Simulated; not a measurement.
# PtPd3N, PBE +U with spin-orbit coupling: a self-consistent calculation at fixed positions

Program: an electronic-structure code (development build), plane waves with its own PAW datasets. The cell is a known structure type with other elements put in, at an estimated volume. It was generated, and needn't be a real material.

## Input

Lengths are in Å, energies in eV and positions fractional. Keys for the starting density, mixing and convergence are left out.

```yaml
crystal:
  lattice:
    - [4.045818, 0.0, 0.0]
    - [0.0, 4.045818, 0.0]
    - [0.0, 0.0, 4.045818]
  atoms:
    - { symbol: Pt, position: [0.0, 0.0, 0.0] }
    - { symbol: Pd, position: [0.0, 0.5, 0.5], spin: 1, spin_axis: [0.0, 0.0, 1.0] }
    - { symbol: Pd, position: [0.5, 0.0, 0.5], spin: 1, spin_axis: [0.0, 0.0, 1.0] }
    - { symbol: Pd, position: [0.5, 0.5, 0.0], spin: 1, spin_axis: [0.0, 0.0, 1.0] }
    - { symbol: "N", position: [0.5, 0.5, 0.5] }
kpoints:
  mp_grid: { grid: [5, 5, 5], shift: [0.0, 0.0, 0.0] }
magnetization:
  noncollinear: true
  spin_orbit: true
scf:
  occupations: { method: fermi_dirac }
hamiltonian:
  pseudopotentials: { kind: paw_fr }
  xc: pbe
  hubbard:
    projectors: all-electron-ortho-atomic
    sites: [{ species: Pd, l: d, u_eff: 1.49 }]
basis:
  ecutwfc: 420
```

## Result

- Free energy: -33863.1512 eV per cell, -6772.6302 eV per atom (its zero depends on the PAW datasets)
- Energy extrapolated to zero smearing: -33863.0846 eV per cell
- Valence electrons: 77
- k-points at the start of the run: 18
- Spin: spinor wavefunctions, with every site's spin moment under 0.01 μB

Electrons near each atom are the smooth valence density's integral over a sphere (radii in Å: Pt 1.40, Pd 1.40, N 1.02). The spheres may overlap, only waves up to 11 Å⁻¹ are summed, and the values aren't ionic charges.

| Atom | Electrons |
|---|---|
| Pt 1 | 16.88 |
| Pd 2 | 17.63 |
| Pd 3 | 17.63 |
| Pd 4 | 17.63 |
| N 5 | 5.11 |

Eigenvalues of the Hubbard occupation matrices (spin and orbital together):

- Pd 2 4d: 0.74 0.74 0.94 0.94 0.95 0.95 0.96 0.96 0.99 0.99
- Pd 3 4d: 0.74 0.74 0.94 0.94 0.95 0.95 0.96 0.96 0.99 0.99
- Pd 4 4d: 0.74 0.74 0.94 0.94 0.95 0.95 0.96 0.96 0.99 0.99

Long-wave Fourier components of the smooth valence density, as its integral over the cell times exp(-iG·r), in electrons:

| h k l | d, Å | Re | Im |
|---|---|---|---|
| 0 0 1 | 4.046 | -4.40 | 0.00 |
| 0 1 0 | 4.046 | -4.40 | 0.00 |
| 1 0 0 | 4.046 | -4.40 | 0.00 |
| 0 1 1 | 2.861 | 2.27 | 0.00 |
| 0 1 -1 | 2.861 | 2.27 | 0.00 |
| 1 0 1 | 2.861 | 2.27 | 0.00 |
| 1 0 -1 | 2.861 | 2.27 | 0.00 |
| 1 1 0 | 2.861 | 2.27 | 0.00 |
| 1 -1 0 | 2.861 | 2.27 | 0.00 |
| 1 1 1 | 2.336 | 32.9 | 0.00 |
| 1 1 -1 | 2.336 | 32.9 | 0.00 |
| 1 -1 1 | 2.336 | 32.9 | 0.00 |
| 1 -1 -1 | 2.336 | 32.9 | 0.00 |
| 0 0 2 | 2.023 | 31.2 | 0.00 |

This state isn't known to be the ground state.
